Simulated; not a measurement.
# Ni4Sn2, r2SCAN: a self-consistent calculation at fixed positions

Program: an electronic-structure code (development build), plane waves with its own PAW datasets. The cell is a known structure type with other elements put in, then strained and with its atoms displaced. It was generated, and needn't be a real material.

## Input

Lengths are in Å, energies in eV and positions fractional. Keys for the starting density, mixing and convergence are left out.

```yaml
crystal:
  lattice:
    - [4.486851, -0.02106, -0.036244]
    - [-2.261664, 3.691996, 0.00725]
    - [-0.043875, -0.015197, 5.100808]
  atoms:
    - { symbol: Ni, position: [0.342443, 0.656058, 0.757018] }
    - { symbol: Ni, position: [0.672267, 0.345146, 0.264664] }
    - { symbol: Ni, position: [0.015375, 0.018029, 0.972532] }
    - { symbol: Ni, position: [0.002953, 0.006537, 0.469149] }
    - { symbol: Sn, position: [0.324256, 0.643032, 0.231636] }
    - { symbol: Sn, position: [0.674575, 0.333349, 0.747128] }
kpoints:
  mp_grid: { grid: [5, 5, 4], shift: [0.0, 0.5, 0.0] }
magnetization:
  spin_polarized: false
scf:
  occupations: { method: fermi_dirac, width: 0.0578 }
  lower_state_search: "off"
hamiltonian:
  pseudopotentials: { kind: paw }
  xc: r2scan
basis:
  ecutwfc: 500
```

## Result

- Free energy: -35458.6653 eV per cell, -5909.7775 eV per atom (its zero depends on the PAW datasets)
- Energy extrapolated to zero smearing: -35458.6439 eV per cell
- Valence electrons: 100
- k-points at the start of the run: 51
- Spin: not polarised

Electrons near each atom are the smooth valence density's integral over a sphere (radii in Å: Ni 1.38, Sn 1.40). The spheres may overlap, only waves up to 11 Å⁻¹ are summed, and the values aren't ionic charges.

| Atom | Electrons |
|---|---|
| Ni 1 | 17.92 |
| Ni 2 | 17.90 |
| Ni 3 | 17.64 |
| Ni 4 | 17.61 |
| Sn 5 | 12.50 |
| Sn 6 | 12.48 |

Long-wave Fourier components of the smooth valence density, as its integral over the cell times exp(-iG·r), in electrons:

| h k l | d, Å | Re | Im |
|---|---|---|---|
| 0 0 1 | 5.100 | 0.38 | -0.21 |
| 1 -1 0 | 3.848 | 7.87 | 1.81 |
| 1 0 0 | 3.815 | 5.88 | -1.06 |
| 0 1 0 | 3.681 | 2.29 | -3.03 |
| 1 -1 -1 | 3.088 | 10.5 | 2.95 |
| 1 0 -1 | 3.080 | -9.23 | -2.21 |
| 1 -1 1 | 3.055 | -10.3 | 2.33 |
| 1 0 1 | 3.030 | 9.03 | -5.19 |
| 0 1 -1 | 2.994 | 8.90 | 0.72 |
| 0 1 1 | 2.976 | -9.22 | 2.17 |
| 0 0 2 | 2.550 | -15.2 | 10.6 |
| 2 -1 0 | 2.243 | 57.7 | -3.70 |
| 1 -2 0 | 2.162 | 55.6 | -0.33 |
| 1 1 0 | 2.144 | 55.3 | -3.22 |

This state isn't known to be the ground state.
